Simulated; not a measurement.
# B2Ir3Ce, PBE: a self-consistent calculation at fixed positions

Program: an electronic-structure code (development build), plane waves with its own PAW datasets. The cell is a crystal's, with a point defect. It was generated, and needn't be a real material.

## Input

Lengths are in Å, energies in eV and positions fractional. Keys for the starting density, mixing and convergence are left out.

```yaml
crystal:
  lattice:
    - [2.894222, 5.020117, 0.100934]
    - [-2.647874, 4.877888, 0.113873]
    - [-0.007187, 0.068884, 3.096032]
  atoms:
    - { symbol: B, position: [0.487662, 0.506455, 0.483774] }
    - { symbol: Ir, position: [0.474095, 0.006158, 0.496274] }
    - { symbol: Ir, position: [0.998605, 0.498148, 0.496418] }
    - { symbol: B, position: [0.339535, 0.325149, 0.998486] }
    - { symbol: Ir, position: [0.6728, 0.65491, 0.994879] }
    - { symbol: Ce, position: [0.012635, 0.994968, 0.987432] }
kpoints:
  mp_grid: { grid: [4, 4, 6], shift: [0.0, 0.5, 0.0] }
magnetization:
  spin_polarized: false
scf:
  occupations: { method: fermi_dirac }
  lower_state_search: "off"
hamiltonian:
  pseudopotentials: { kind: paw }
  xc: pbe
basis:
  ecutwfc: 420
```

## Result

- Free energy: -42688.6597 eV per cell, -7114.7766 eV per atom (its zero depends on the PAW datasets)
- Energy extrapolated to zero smearing: -42688.5358 eV per cell
- Valence electrons: 69
- k-points at the start of the run: 48
- Spin: not polarised

Electrons near each atom are the smooth valence density's integral over a sphere (radii in Å: B 1.15, Ir 1.40, Ce 1.40). The spheres may overlap, only waves up to 11 Å⁻¹ are summed, and the values aren't ionic charges.

| Atom | Electrons |
|---|---|
| B 1 | 2.56 |
| Ir 2 | 16.74 |
| Ir 3 | 16.75 |
| B 4 | 2.91 |
| Ir 5 | 17.31 |
| Ce 6 | 9.47 |

Long-wave Fourier components of the smooth valence density, as its integral over the cell times exp(-iG·r), in electrons:

| h k l | d, Å | Re | Im |
|---|---|---|---|
| 1 1 0 | 4.941 | -24.7 | -12.6 |
| 1 0 0 | 4.938 | -1.48 | 7.32 |
| 0 1 0 | 4.729 | -2.85 | 8.89 |
| 0 0 1 | 3.094 | -5.39 | 0.09 |
| 2 1 0 | 2.896 | 13.4 | 1.65 |
| 1 2 0 | 2.770 | 12.9 | 0.56 |
| 1 -1 0 | 2.768 | -2.97 | -3.32 |
| 1 1 1 | 2.676 | 15.6 | -5.31 |
| 1 0 1 | 2.641 | -0.46 | 8.14 |
| 0 1 1 | 2.621 | -1.08 | 6.85 |
| 1 0 -1 | 2.603 | -0.02 | 7.49 |
| 1 1 -1 | 2.572 | 14.3 | -5.93 |
| 0 1 -1 | 2.558 | -0.71 | 6.25 |
| 2 2 0 | 2.470 | 14.6 | 7.79 |

This state isn't known to be the ground state.
